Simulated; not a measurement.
# Ti2Cl4, PBE: a self-consistent calculation at fixed positions

Program: an electronic-structure code (development build), plane waves with its own PAW datasets. The cell is a known structure type with other elements put in, at an estimated volume. It was generated, and needn't be a real material.

## Input

Lengths are in Å, energies in eV and positions fractional. Keys for the starting density, mixing and convergence are left out.

```yaml
crystal:
  lattice:
    - [6.03552778, 0.0, 0.0]
    - [0.0, 6.03552778, 0.0]
    - [0.0, 0.0, 3.9674643]
  symmetry: { detect: false, time_reversal: true }
  atoms:
    - { symbol: Ti, position: [0.0, 0.0, 0.0], spin: 1.0 }
    - { symbol: Ti, position: [0.5, 0.5, 0.5], spin: -1.0 }
    - { symbol: Cl, position: [0.304, 0.304, 0.0] }
    - { symbol: Cl, position: [0.696, 0.696, 0.0] }
    - { symbol: Cl, position: [0.804, 0.196, 0.5] }
    - { symbol: Cl, position: [0.196, 0.804, 0.5] }
kpoints:
  mp_grid: { grid: [3, 3, 5], shift: [0.5, 0.5, 0.0] }
magnetization:
  spin_polarized: true
scf:
  occupations: { method: fermi_dirac, width: 0.0732 }
hamiltonian:
  pseudopotentials: { kind: paw }
  xc: pbe
basis:
  ecutwfc: 420
```

## Result

- Free energy: -9325.3263 eV per cell, -1554.2210 eV per atom (its zero depends on the PAW datasets)
- Energy extrapolated to zero smearing: -9325.2784 eV per cell
- Valence electrons: 52
- k-points at the start of the run: 23
- Spin: collinear
- Total spin moment of the cell: about -4.0 μB

Electrons near each atom are the smooth valence density's integral over a sphere (radii in Å: Ti 1.40, Cl 1.28). The spheres may overlap, only waves up to 11 Å⁻¹ are summed, and the values aren't ionic charges. The spin moments are the program's own, from other spheres that don't overlap.

| Atom | Electrons | Spin moment, μB |
|---|---|---|
| Ti 1 | 10.65 | -1.56 |
| Ti 2 | 10.65 | -1.56 |
| Cl 3 | 6.25 | 0.01 |
| Cl 4 | 6.25 | 0.01 |
| Cl 5 | 6.25 | 0.01 |
| Cl 6 | 6.25 | 0.01 |

Long-wave Fourier components of the smooth valence density, as its integral over the cell times exp(-iG·r), in electrons:

| h k l | d, Å | Re | Im |
|---|---|---|---|
| 1 1 0 | 4.268 | 20.1 | 0.00 |
| 1 -1 0 | 4.268 | 20.1 | 0.00 |
| 0 1 1 | 3.315 | 10.3 | 0.00 |
| 0 1 -1 | 3.315 | 10.3 | 0.00 |
| 1 0 1 | 3.315 | 10.3 | 0.00 |
| 1 0 -1 | 3.315 | 10.3 | 0.00 |
| 0 2 0 | 3.018 | 3.80 | 0.00 |
| 2 0 0 | 3.018 | 3.80 | 0.00 |
| 1 1 1 | 2.906 | -11.9 | 0.00 |
| 1 1 -1 | 2.906 | -11.9 | 0.00 |
| 1 -1 1 | 2.906 | 11.9 | 0.00 |
| 1 -1 -1 | 2.906 | 11.9 | 0.00 |
| 1 2 0 | 2.699 | 7.04 | 0.00 |
| 1 -2 0 | 2.699 | -7.04 | 0.00 |

This state isn't known to be the ground state.
